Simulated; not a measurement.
# Ag6Ce6, r2SCAN: a self-consistent calculation at fixed positions

Program: an electronic-structure code (development build), plane waves with its own PAW datasets. The cell is a slab in vacuum. It was generated, and needn't be a real material.

## Input

Lengths are in Å, energies in eV and positions fractional. Keys for the starting density, mixing and convergence are left out.

```yaml
crystal:
  lattice:
    - [3.652035, 0.0, 0.0]
    - [-0.089595, -3.625064, 0.0]
    - [0.0, 0.0, 37.12418675]
  atoms:
    - { symbol: Ag, position: [0.983866, 0.892982, 0.22896125] }
    - { symbol: Ag, position: [0.094345, 0.028255, 0.32366104] }
    - { symbol: Ag, position: [0.077735, 0.957438, 0.41924774] }
    - { symbol: Ag, position: [0.920408, 0.035905, 0.52573737] }
    - { symbol: Ag, position: [0.013461, 0.114339, 0.61582522] }
    - { symbol: Ag, position: [0.049283, 0.130205, 0.71941948] }
    - { symbol: Ce, position: [0.588023, 0.521285, 0.27616473] }
    - { symbol: Ce, position: [0.530125, 0.503851, 0.36795132] }
    - { symbol: Ce, position: [0.561823, 0.584217, 0.46385337] }
    - { symbol: Ce, position: [0.592182, 0.544763, 0.5687719] }
    - { symbol: Ce, position: [0.417317, 0.651055, 0.67073217] }
    - { symbol: Ce, position: [0.593804, 0.573898, 0.77103876] }
kpoints:
  mp_grid: { grid: [5, 5, 1], shift: [0.5, 0.5, 0.0] }
magnetization:
  spin_polarized: false
scf:
  occupations: { method: fermi_dirac }
  lower_state_search: standard
hamiltonian:
  pseudopotentials: { kind: paw }
  xc: r2scan
efield:
  axis: 3
  dipole_correction: true
basis:
  ecutwfc: 500
```

## Result

- Free energy: -85158.1500 eV per cell, -7096.5125 eV per atom (its zero depends on the PAW datasets)
- Energy extrapolated to zero smearing: -85157.4904 eV per cell
- Valence electrons: 186
- k-points at the start of the run: 13
- Spin: not polarised

Electrons near each atom are the smooth valence density's integral over a sphere (radii in Å: Ag 1.40, Ce 1.40). The spheres may overlap, only waves up to 11 Å⁻¹ are summed, and the values aren't ionic charges.

| Atom | Electrons |
|---|---|
| Ag 1 | 18.09 |
| Ag 2 | 18.30 |
| Ag 3 | 18.28 |
| Ag 4 | 18.26 |
| Ag 5 | 18.21 |
| Ag 6 | 18.22 |
| Ce 7 | 9.41 |
| Ce 8 | 9.39 |
| Ce 9 | 9.36 |
| Ce 10 | 9.45 |
| Ce 11 | 9.33 |
| Ce 12 | 9.30 |

Long-wave Fourier components of the smooth valence density, as its integral over the cell times exp(-iG·r), in electrons:

| h k l | d, Å | Re | Im |
|---|---|---|---|
| 0 0 1 | 37.124 | -95.5 | -6.64 |
| 0 0 2 | 18.562 | -28.5 | -0.76 |
| 0 0 3 | 12.375 | 23.9 | 5.75 |
| 0 0 4 | 9.281 | 20.1 | -0.63 |
| 0 0 5 | 7.425 | 0.59 | 3.39 |
| 0 0 6 | 6.187 | -22.3 | -9.90 |
| 0 0 7 | 5.303 | 2.54 | -1.42 |
| 0 0 8 | 4.641 | 2.50 | 9.85 |
| 0 0 9 | 4.125 | 9.82 | 17.2 |
| 0 0 10 | 3.712 | 3.11 | -47.9 |
| 1 0 0 | 3.651 | 47.5 | -1.82 |
| 1 0 1 | 3.633 | -26.0 | -6.83 |
| 1 0 -1 | 3.633 | -20.9 | 6.68 |
| 0 1 0 | 3.625 | 41.9 | 0.19 |

This state isn't known to be the ground state.
